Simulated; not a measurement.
# ClMg, PBE: a self-consistent calculation at fixed positions

Program: an electronic-structure code (development build), plane waves with its own PAW datasets. The system is an isolated atom, molecule or cluster in a periodic box.

## Input

Lengths are in Å, energies in eV and positions fractional. Keys for the starting density, mixing and convergence are left out.

```yaml
crystal:
  lattice:
    - [8.19602, 0.0, 0.0]
    - [0.0, 11.838141, 0.0]
    - [0.0, 0.0, 9.185414]
  atoms:
    - { symbol: Cl, position: [0.526886, 0.781376, 0.276379] }
    - { symbol: Mg, position: [0.780645, 0.558422, 0.273007] }
kpoints:
  mp_grid: { grid: [1, 1, 1], shift: [0.0, 0.0, 0.0] }
magnetization:
  spin_polarized: false
scf:
  occupations: { method: fermi_dirac }
  lower_state_search: "off"
hamiltonian:
  pseudopotentials: { kind: paw }
  xc: pbe
basis:
  ecutwfc: 420
```

## Result

- Free energy: -3001.9379 eV per cell, -1500.9690 eV per atom (its zero depends on the PAW datasets)
- Energy extrapolated to zero smearing: -3001.8480 eV per cell
- Valence electrons: 17
- k-points at the start of the run: 1
- Spin: not polarised

Electrons near each atom are the smooth valence density's integral over a sphere (radii in Å: Cl 1.28, Mg 1.40). The spheres may overlap, only waves up to 11 Å⁻¹ are summed, and the values aren't ionic charges.

| Atom | Electrons |
|---|---|
| Cl 1 | 6.03 |
| Mg 2 | 8.54 |

Long-wave Fourier components of the smooth valence density, as its integral over the cell times exp(-iG·r), in electrons:

| h k l | d, Å | Re | Im |
|---|---|---|---|
| 0 1 0 | 11.838 | -7.25 | 10.3 |
| 0 0 1 | 9.185 | -2.44 | -15.7 |
| 1 0 0 | 8.196 | -4.91 | 9.95 |
| 0 1 1 | 7.257 | 10.4 | 5.44 |
| 0 1 -1 | 7.257 | -8.45 | -8.45 |
| 1 1 0 | 6.739 | -6.91 | -13.4 |
| 1 -1 0 | 6.739 | 1.36 | -2.16 |
| 1 0 1 | 6.115 | 10.2 | 2.96 |
| 1 0 -1 | 6.115 | -8.65 | -5.75 |
| 0 2 0 | 5.919 | 0.71 | -3.40 |
| 1 1 1 | 5.433 | -11.5 | 8.42 |
| 1 1 -1 | 5.433 | 13.5 | -4.55 |
| 1 -1 1 | 5.433 | -2.57 | -1.09 |
| 1 -1 -1 | 5.433 | 2.20 | 1.53 |

This state isn't known to be the ground state.
